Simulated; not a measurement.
# Ir5B, a composed functional: a self-consistent calculation at fixed positions

Program: an electronic-structure code (development build), plane waves with its own PAW datasets. The cell is a known structure type with other elements put in, at an estimated volume. It was generated, and needn't be a real material.

## Input

Lengths are in Å, energies in eV and positions fractional. Keys for the starting density, mixing and convergence are left out.

```yaml
crystal:
  lattice:
    - [4.76658471, 0.0, 0.0]
    - [-2.38329235, 4.12798673, 0.0]
    - [0.0, 0.0, 3.98127125]
  atoms:
    - { symbol: Ir, position: [0.3333, 0.6667, 0.0] }
    - { symbol: Ir, position: [0.6666, 0.3333, 0.0] }
    - { symbol: B, position: [0.0, 0.0, 0.0] }
    - { symbol: Ir, position: [0.5, 0.0, 0.5] }
    - { symbol: Ir, position: [0.5, 0.5, 0.5] }
    - { symbol: Ir, position: [0.0, 0.5, 0.5] }
kpoints:
  mp_grid: { grid: [4, 4, 5], shift: [0.0, 0.0, 0.0] }
magnetization:
  spin_polarized: false
scf:
  occupations: { method: cold, width: 0.0101 }
  lower_state_search: "off"
hamiltonian:
  pseudopotentials: { kind: paw }
  xc:
    exchange: { pbe: { weight: 1.0, kappa: 1.29, mu: 0.1118 } }
    correlation: pbesol
basis:
  ecutwfc: 420
```

## Result

- Free energy: -59054.3243 eV per cell, -9842.3874 eV per atom (its zero depends on the PAW datasets)
- Energy extrapolated to zero smearing: -59054.3242 eV per cell
- Valence electrons: 88
- k-points at the start of the run: 21
- Spin: not polarised

Electrons near each atom are the smooth valence density's integral over a sphere (radii in Å: Ir 1.40, B 1.15). The spheres may overlap, only waves up to 11 Å⁻¹ are summed, and the values aren't ionic charges.

| Atom | Electrons |
|---|---|
| Ir 1 | 16.93 |
| Ir 2 | 16.93 |
| B 3 | 2.06 |
| Ir 4 | 17.27 |
| Ir 5 | 17.27 |
| Ir 6 | 17.27 |

Long-wave Fourier components of the smooth valence density, as its integral over the cell times exp(-iG·r), in electrons:

| h k l | d, Å | Re | Im |
|---|---|---|---|
| 0 1 0 | 4.128 | -23.3 | 0.00 |
| 1 0 0 | 4.128 | -23.3 | 0.00 |
| 1 -1 0 | 4.128 | -23.3 | 0.00 |
| 0 0 1 | 3.981 | -10.6 | 0.00 |
| 0 1 1 | 2.866 | 1.02 | 0.00 |
| 0 1 -1 | 2.866 | 1.02 | 0.00 |
| 1 0 1 | 2.866 | 1.01 | 0.00 |
| 1 0 -1 | 2.866 | 1.01 | 0.00 |
| 1 -1 1 | 2.866 | 1.01 | 0.00 |
| 1 -1 -1 | 2.866 | 1.01 | 0.00 |
| 1 1 0 | 2.383 | 8.10 | 0.00 |
| 1 -2 0 | 2.383 | 8.10 | 0.00 |
| 2 -1 0 | 2.383 | 8.10 | 0.01 |
| 0 2 0 | 2.064 | 12.4 | 0.00 |

This state isn't known to be the ground state.
